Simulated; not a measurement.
# K4Zr2, PBE: a self-consistent calculation at fixed positions

Program: an electronic-structure code (development build), plane waves with its own PAW datasets. The cell matches entry 2310733 of the Crystallography Open Database, at 0.993 times its volume per atom.

## Input

Lengths are in Å, energies in eV and positions fractional. Keys for the starting density, mixing and convergence are left out.

```yaml
crystal:
  lattice:
    - [3.292486, 5.696998, 0.0]
    - [3.292486, -5.696998, 0.0]
    - [0.0, 0.0, -6.944152]
  atoms:
    - { symbol: K, position: [0.6667, 0.3333, 0.75] }
    - { symbol: K, position: [0.3333, 0.6667, 0.25] }
    - { symbol: Zr, position: [0.3333, 0.6667, 0.75] }
    - { symbol: Zr, position: [0.6667, 0.3333, 0.25] }
    - { symbol: K, position: [0.0, 0.0, 0.0] }
    - { symbol: K, position: [0.0, 0.0, 0.5] }
kpoints:
  mp_grid: { grid: [3, 3, 3], shift: [0.0, 0.0, 0.0] }
magnetization:
  spin_polarized: false
scf:
  occupations: { method: fermi_dirac }
  lower_state_search: "off"
hamiltonian:
  pseudopotentials: { kind: paw }
  xc: pbe
basis:
  ecutwfc: 420
```

## Result

- Free energy: -14510.3840 eV per cell, -2418.3973 eV per atom (its zero depends on the PAW datasets)
- Energy extrapolated to zero smearing: -14510.1446 eV per cell
- Valence electrons: 60
- k-points at the start of the run: 8
- Spin: not polarised

Electrons near each atom are the smooth valence density's integral over a sphere (radii in Å: K 1.40, Zr 1.40). The spheres may overlap, only waves up to 11 Å⁻¹ are summed, and the values aren't ionic charges.

| Atom | Electrons |
|---|---|
| K 1 | 7.88 |
| K 2 | 7.88 |
| Zr 3 | 9.76 |
| Zr 4 | 9.76 |
| K 5 | 7.84 |
| K 6 | 7.84 |

Long-wave Fourier components of the smooth valence density, as its integral over the cell times exp(-iG·r), in electrons:

| h k l | d, Å | Re | Im |
|---|---|---|---|
| 1 0 0 | 5.701 | -2.27 | 0.00 |
| 0 1 0 | 5.701 | -2.27 | 0.00 |
| 1 -1 0 | 5.697 | -2.29 | 0.00 |
| 0 1 1 | 4.406 | -2.86 | 0.00 |
| 0 1 -1 | 4.406 | 2.86 | 0.00 |
| 1 0 1 | 4.406 | 2.86 | 0.00 |
| 1 0 -1 | 4.406 | -2.86 | 0.00 |
| 1 -1 1 | 4.404 | -2.86 | 0.00 |
| 1 -1 -1 | 4.404 | 2.86 | 0.00 |
| 0 0 2 | 3.472 | -13.2 | 0.00 |
| 1 1 0 | 3.292 | 34.4 | 0.00 |
| 2 -1 0 | 3.290 | 34.4 | 0.00 |
| 1 -2 0 | 3.290 | 34.4 | 0.00 |
| 0 1 2 | 2.965 | 20.7 | 0.00 |

This state isn't known to be the ground state.
